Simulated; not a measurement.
# Tb2Ru6, PBE: a self-consistent calculation at fixed positions

Program: an electronic-structure code (development build), plane waves with its own PAW datasets. The cell is a known structure type with other elements put in, then strained and with its atoms displaced. It was generated, and needn't be a real material.

## Input

Lengths are in Å, energies in eV and positions fractional. Keys for the starting density, mixing and convergence are left out.

```yaml
crystal:
  lattice:
    - [5.846129, -0.036538, -0.024595]
    - [-2.954707, 5.112797, 0.034073]
    - [-0.019738, 0.020179, 4.726857]
  atoms:
    - { symbol: Tb, position: [0.36537, 0.664865, 0.242196] }
    - { symbol: Tb, position: [0.691066, 0.34354, 0.747778] }
    - { symbol: Ru, position: [0.853003, 0.692819, 0.248298] }
    - { symbol: Ru, position: [0.150174, 0.808127, 0.752948] }
    - { symbol: Ru, position: [0.303091, 0.15357, 0.265456] }
    - { symbol: Ru, position: [0.164029, 0.33621, 0.736283] }
    - { symbol: Ru, position: [0.888118, 0.203147, 0.24847] }
    - { symbol: Ru, position: [0.670525, 0.847734, 0.729538] }
kpoints:
  mp_grid: { grid: [4, 4, 4], shift: [0.5, 0.5, 0.0] }
magnetization:
  spin_polarized: true
scf:
  occupations: { method: fermi_dirac, width: 0.031 }
hamiltonian:
  pseudopotentials: { kind: paw }
  xc: pbe
basis:
  ecutwfc: 420
```

## Result

- Free energy: -55157.8799 eV per cell, -6894.7350 eV per atom (its zero depends on the PAW datasets)
- Energy extrapolated to zero smearing: -55157.8613 eV per cell
- Valence electrons: 134
- k-points at the start of the run: 32
- Spin: collinear
- Total spin moment of the cell: about 11.8 μB

Electrons near each atom are the smooth valence density's integral over a sphere (radii in Å: Tb 1.40, Ru 1.40). The spheres may overlap, only waves up to 11 Å⁻¹ are summed, and the values aren't ionic charges. The spin moments are the program's own, from other spheres that don't overlap.

| Atom | Electrons | Spin moment, μB |
|---|---|---|
| Tb 1 | 17.07 | 6.05 |
| Tb 2 | 17.00 | 6.06 |
| Ru 3 | 15.06 | -0.09 |
| Ru 4 | 15.03 | -0.07 |
| Ru 5 | 15.04 | -0.15 |
| Ru 6 | 15.09 | -0.08 |
| Ru 7 | 15.11 | -0.06 |
| Ru 8 | 15.04 | 0.01 |

Long-wave Fourier components of the smooth valence density, as its integral over the cell times exp(-iG·r), in electrons:

| h k l | d, Å | Re | Im |
|---|---|---|---|
| 1 -1 0 | 5.098 | 0.81 | 4.87 |
| 0 1 0 | 5.094 | -4.29 | 1.14 |
| 1 0 0 | 5.043 | 6.11 | -0.98 |
| 0 0 1 | 4.727 | -3.00 | -0.06 |
| 1 -1 -1 | 3.486 | -6.41 | 6.83 |
| 0 1 1 | 3.480 | 1.73 | -0.13 |
| 1 0 -1 | 3.454 | 7.84 | 0.61 |
| 0 1 -1 | 3.450 | -3.87 | 2.95 |
| 1 -1 1 | 3.446 | 2.71 | -8.09 |
| 1 0 1 | 3.444 | -6.91 | -0.74 |
| 1 -2 0 | 2.952 | 3.85 | -2.60 |
| 2 -1 0 | 2.923 | 3.76 | -7.00 |
| 1 1 0 | 2.921 | 2.15 | -6.01 |
| 2 -2 0 | 2.549 | -35.7 | 3.14 |

This state isn't known to be the ground state. An open f shell has many self-consistent states, and a run often ends in a higher one.
